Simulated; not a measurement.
# I2CH2P, PBE: a self-consistent calculation at fixed positions

Program: an electronic-structure code (development build), plane waves with its own PAW datasets. The cell is a crystal's, with a point defect. It was generated, and needn't be a real material.

## Input

Lengths are in Å, energies in eV and positions fractional. Keys for the starting density, mixing and convergence are left out.

```yaml
crystal:
  lattice:
    - [-3.842003, -0.022166, 2.521225]
    - [3.818469, 0.030826, 2.484966]
    - [0.035603, 6.87427, 2.515022]
  atoms:
    - { symbol: I, position: [0.092262, 0.101377, 0.262018] }
    - { symbol: I, position: [0.385559, 0.336521, 0.732826] }
    - { symbol: C, position: [0.997917, 0.967307, 0.003727] }
    - { symbol: H, position: [0.733577, 0.94866, 0.013869] }
    - { symbol: H, position: [0.977613, 0.752706, 0.995526] }
    - { symbol: P, position: [0.468986, 0.735856, 0.273378] }
kpoints:
  mp_grid: { grid: [5, 5, 3], shift: [0.5, 0.0, 0.0] }
magnetization:
  spin_polarized: false
scf:
  occupations: { method: fermi_dirac }
hamiltonian:
  pseudopotentials: { kind: paw }
  xc: pbe
basis:
  ecutwfc: 420
```

## Result

- Free energy: -16059.0237 eV per cell, -2676.5039 eV per atom (its zero depends on the PAW datasets)
- Energy extrapolated to zero smearing: -16058.9716 eV per cell
- Valence electrons: 45
- k-points at the start of the run: 38
- Spin: not polarised

Electrons near each atom are the smooth valence density's integral over a sphere (radii in Å: I 1.40, C 1.06, H 0.66, P 1.39). The spheres may overlap, only waves up to 11 Å⁻¹ are summed, and the values aren't ionic charges.

| Atom | Electrons |
|---|---|
| I 1 | 15.08 |
| I 2 | 15.08 |
| C 3 | 4.21 |
| H 4 | 0.80 |
| H 5 | 1.05 |
| P 6 | 4.28 |

Long-wave Fourier components of the smooth valence density, as its integral over the cell times exp(-iG·r), in electrons:

| h k l | d, Å | Re | Im |
|---|---|---|---|
| 0 0 1 | 6.869 | 1.97 | -4.05 |
| 1 0 0 | 4.029 | 1.76 | -14.6 |
| 1 0 1 | 4.019 | 5.20 | -14.4 |
| 0 1 1 | 4.004 | 9.60 | -13.2 |
| 0 1 0 | 3.981 | 6.72 | -13.5 |
| 1 -1 0 | 3.830 | 26.1 | -0.87 |
| 0 0 2 | 3.435 | -20.2 | -0.34 |
| 1 -1 -1 | 3.365 | -5.22 | -0.18 |
| 1 -1 1 | 3.326 | 6.96 | -0.82 |
| 1 0 -1 | 3.106 | 2.52 | 16.6 |
| 0 1 2 | 3.100 | -1.33 | 16.4 |
| 1 0 2 | 3.092 | 3.36 | 15.6 |
| 0 1 -1 | 3.068 | -1.60 | 15.9 |
| 1 -1 -2 | 2.575 | -13.6 | 1.13 |

This state isn't known to be the ground state.
